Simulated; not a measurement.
# Se2Bi4O4, a composed functional: a self-consistent calculation at fixed positions

Program: an electronic-structure code (development build), plane waves with its own PAW datasets. The cell is a slab in vacuum. It was generated, and needn't be a real material.

## Input

Lengths are in Å, energies in eV and positions fractional. Keys for the starting density, mixing and convergence are left out.

```yaml
crystal:
  lattice:
    - [3.939867, 0.0, 0.0]
    - [0.0171, -3.920026, 0.0]
    - [0.0, 0.0, 22.193108]
  atoms:
    - { symbol: Se, position: [0.550034, 0.43466, 0.230529] }
    - { symbol: Se, position: [0.049946, 0.899106, 0.505406] }
    - { symbol: Bi, position: [0.549375, 0.403377, 0.037317] }
    - { symbol: Bi, position: [0.069295, 0.887136, 0.312872] }
    - { symbol: Bi, position: [0.075753, 0.918368, 0.15801] }
    - { symbol: Bi, position: [0.560371, 0.394163, 0.43562] }
    - { symbol: O, position: [0.583637, 0.883639, 0.230826] }
    - { symbol: O, position: [0.0574, 0.398688, 0.520487] }
    - { symbol: O, position: [0.049844, 0.403045, 0.235341] }
    - { symbol: O, position: [0.559801, 0.908305, 0.515569] }
kpoints:
  mp_grid: { grid: [5, 5, 1], shift: [0.0, 0.0, 0.0] }
magnetization:
  spin_polarized: false
scf:
  occupations: { method: cold, width: 0.0366 }
  lower_state_search: "off"
hamiltonian:
  pseudopotentials: { kind: paw }
  xc: { exchange: pbe, correlation: lda }
basis:
  ecutwfc: 420
```

## Result

- Free energy: -63281.7738 eV per cell, -6328.1774 eV per atom (its zero depends on the PAW datasets)
- Energy extrapolated to zero smearing: -63281.7733 eV per cell
- Valence electrons: 116
- k-points at the start of the run: 13
- Spin: not polarised

Electrons near each atom are the smooth valence density's integral over a sphere (radii in Å: Se 1.40, Bi 1.40, O 0.95). The spheres may overlap, only waves up to 11 Å⁻¹ are summed, and the values aren't ionic charges.

| Atom | Electrons |
|---|---|
| Se 1 | 15.84 |
| Se 2 | 15.34 |
| Bi 3 | 12.65 |
| Bi 4 | 12.66 |
| Bi 5 | 12.64 |
| Bi 6 | 12.59 |
| O 7 | 5.81 |
| O 8 | 5.62 |
| O 9 | 5.74 |
| O 10 | 5.64 |

Long-wave Fourier components of the smooth valence density, as its integral over the cell times exp(-iG·r), in electrons:

| h k l | d, Å | Re | Im |
|---|---|---|---|
| 0 0 1 | 22.193 | -21.3 | -60.9 |
| 0 0 2 | 11.097 | 7.14 | -9.04 |
| 0 0 3 | 7.398 | -29.5 | 11.9 |
| 0 0 4 | 5.548 | 44.1 | 3.25 |
| 0 0 5 | 4.439 | -7.17 | -16.7 |
| 1 0 0 | 3.940 | -0.61 | -0.93 |
| 0 1 0 | 3.920 | -1.54 | 1.99 |
| 1 0 1 | 3.879 | -13.2 | 5.15 |
| 1 0 -1 | 3.879 | -12.1 | 1.01 |
| 0 1 1 | 3.860 | -8.75 | -4.47 |
| 0 1 -1 | 3.860 | -12.0 | -10.0 |
| 1 0 2 | 3.713 | -2.99 | -0.45 |
| 1 0 -2 | 3.713 | -0.05 | 3.29 |
| 0 0 6 | 3.699 | 12.7 | -16.0 |

This state isn't known to be the ground state.
